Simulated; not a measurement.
# K4Sn2Cd2, PBE: a self-consistent calculation at fixed positions

Program: an electronic-structure code (development build), plane waves with its own PAW datasets. The cell is a known structure type with other elements put in, then strained and with its atoms displaced. It was generated, and needn't be a real material.

## Input

Lengths are in Å, energies in eV and positions fractional. Keys for the starting density, mixing and convergence are left out.

```yaml
crystal:
  lattice:
    - [-6.198468, 0.00931, -0.003654]
    - [0.0093, -4.132871, 5.252985]
    - [-0.003102, 4.139954, 5.258547]
  atoms:
    - { symbol: K, position: [0.796025, 0.307638, 0.081357] }
    - { symbol: K, position: [0.230705, 0.001241, 0.31606] }
    - { symbol: K, position: [0.685579, 0.979038, 0.753445] }
    - { symbol: K, position: [0.271154, 0.663418, 0.919254] }
    - { symbol: Sn, position: [0.74373, 0.803736, 0.24878] }
    - { symbol: Sn, position: [0.209513, 0.208845, 0.729945] }
    - { symbol: Cd, position: [0.971165, 0.42262, 0.513491] }
    - { symbol: Cd, position: [0.538904, 0.458707, 0.532311] }
kpoints:
  mp_grid: { grid: [3, 3, 3], shift: [0.0, 0.5, 0.5] }
magnetization:
  spin_polarized: false
scf:
  occupations: { method: fermi_dirac }
  lower_state_search: "off"
hamiltonian:
  pseudopotentials: { kind: paw }
  xc: pbe
basis:
  ecutwfc: 420
```

## Result

- Free energy: -34708.1474 eV per cell, -4338.5184 eV per atom (its zero depends on the PAW datasets)
- Energy extrapolated to zero smearing: -34708.0952 eV per cell
- Valence electrons: 104
- k-points at the start of the run: 14
- Spin: not polarised

Electrons near each atom are the smooth valence density's integral over a sphere (radii in Å: K 1.40, Sn 1.40, Cd 1.40). The spheres may overlap, only waves up to 11 Å⁻¹ are summed, and the values aren't ionic charges.

| Atom | Electrons |
|---|---|
| K 1 | 7.87 |
| K 2 | 7.87 |
| K 3 | 7.89 |
| K 4 | 7.84 |
| Sn 5 | 12.24 |
| Sn 6 | 12.52 |
| Cd 7 | 18.99 |
| Cd 8 | 18.79 |

Long-wave Fourier components of the smooth valence density, as its integral over the cell times exp(-iG·r), in electrons:

| h k l | d, Å | Re | Im |
|---|---|---|---|
| 0 0 1 | 6.505 | -27.0 | 5.68 |
| 0 1 0 | 6.497 | -17.7 | -13.0 |
| 1 0 0 | 6.198 | 1.94 | 7.18 |
| 0 1 1 | 5.256 | 39.7 | 7.92 |
| 1 -1 0 | 4.492 | 6.92 | 4.36 |
| 1 0 1 | 4.491 | 14.0 | -6.32 |
| 1 0 -1 | 4.484 | -14.7 | 0.49 |
| 1 1 0 | 4.478 | -7.54 | -14.4 |
| 0 1 -1 | 4.136 | 6.75 | 17.5 |
| 1 -1 -1 | 4.011 | -0.91 | 7.94 |
| 1 1 1 | 4.006 | 1.47 | 11.1 |
| 1 -1 1 | 3.445 | -16.8 | 8.09 |
| 1 1 -1 | 3.436 | 11.0 | 11.1 |
| 0 0 2 | 3.253 | 6.41 | -6.12 |

This state isn't known to be the ground state.
